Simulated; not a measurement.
# Rb2MoNaF6, PBE: a self-consistent calculation at fixed positions

Program: an electronic-structure code (development build), plane waves with its own PAW datasets. The cell is strained, with displaced atoms. It was generated, and needn't be a real material.

## Input

Lengths are in Å, energies in eV and positions fractional. Keys for the starting density, mixing and convergence are left out.

```yaml
crystal:
  lattice:
    - [0.044049, 4.448932, 4.392666]
    - [4.309428, 0.083919, 4.352796]
    - [4.312229, 4.411864, 0.081117]
  atoms:
    - { symbol: Rb, position: [0.251099, 0.239942, 0.239712] }
    - { symbol: Rb, position: [0.740801, 0.743852, 0.752669] }
    - { symbol: Mo, position: [0.015994, 0.983161, 0.999804] }
    - { symbol: Na, position: [0.507371, 0.487411, 0.501863] }
    - { symbol: F, position: [0.742808, 0.250727, 0.241065] }
    - { symbol: F, position: [0.248822, 0.744125, 0.230507] }
    - { symbol: F, position: [0.226916, 0.752298, 0.787607] }
    - { symbol: F, position: [0.769761, 0.240961, 0.757543] }
    - { symbol: F, position: [0.220268, 0.231997, 0.758646] }
    - { symbol: F, position: [0.779644, 0.77726, 0.220034] }
kpoints:
  mp_grid: { grid: [4, 4, 4], shift: [0.5, 0.5, 0.5] }
magnetization:
  spin_polarized: false
scf:
  occupations: { method: fermi_dirac }
  lower_state_search: "off"
hamiltonian:
  pseudopotentials: { kind: paw }
  xc: pbe
basis:
  ecutwfc: 420
```

## Result

- Free energy: -17835.2294 eV per cell, -1783.5229 eV per atom (its zero depends on the PAW datasets)
- Energy extrapolated to zero smearing: -17835.0323 eV per cell
- Valence electrons: 83
- k-points at the start of the run: 32
- Spin: not polarised

Electrons near each atom are the smooth valence density's integral over a sphere (radii in Å: Rb 1.40, Mo 1.40, Na 1.40, F 0.96). The spheres may overlap, only waves up to 11 Å⁻¹ are summed, and the values aren't ionic charges.

| Atom | Electrons |
|---|---|
| Rb 1 | 7.45 |
| Rb 2 | 7.46 |
| Mo 3 | 13.17 |
| Na 4 | 8.42 |
| F 5 | 6.70 |
| F 6 | 6.72 |
| F 7 | 6.77 |
| F 8 | 6.70 |
| F 9 | 6.74 |
| F 10 | 6.76 |

Long-wave Fourier components of the smooth valence density, as its integral over the cell times exp(-iG·r), in electrons:

| h k l | d, Å | Re | Im |
|---|---|---|---|
| 1 1 1 | 5.087 | 8.71 | -0.04 |
| 1 0 0 | 5.018 | 6.52 | -0.65 |
| 0 0 1 | 4.962 | 8.12 | 0.06 |
| 0 1 0 | 4.959 | 5.18 | 0.38 |
| 1 0 1 | 4.387 | 18.3 | -0.86 |
| 1 1 0 | 4.331 | 19.1 | 0.67 |
| 0 1 1 | 4.288 | 18.4 | 3.49 |
| 2 1 1 | 3.126 | 13.2 | 1.16 |
| 1 1 2 | 3.083 | 12.5 | 2.70 |
| 1 2 1 | 3.062 | 12.4 | 3.71 |
| 1 -1 0 | 3.050 | 11.8 | -2.35 |
| 0 1 -1 | 3.040 | 12.1 | 3.48 |
| 1 0 -1 | 3.033 | 12.7 | -3.39 |
| 2 1 2 | 2.667 | 2.40 | -0.11 |

This state isn't known to be the ground state.
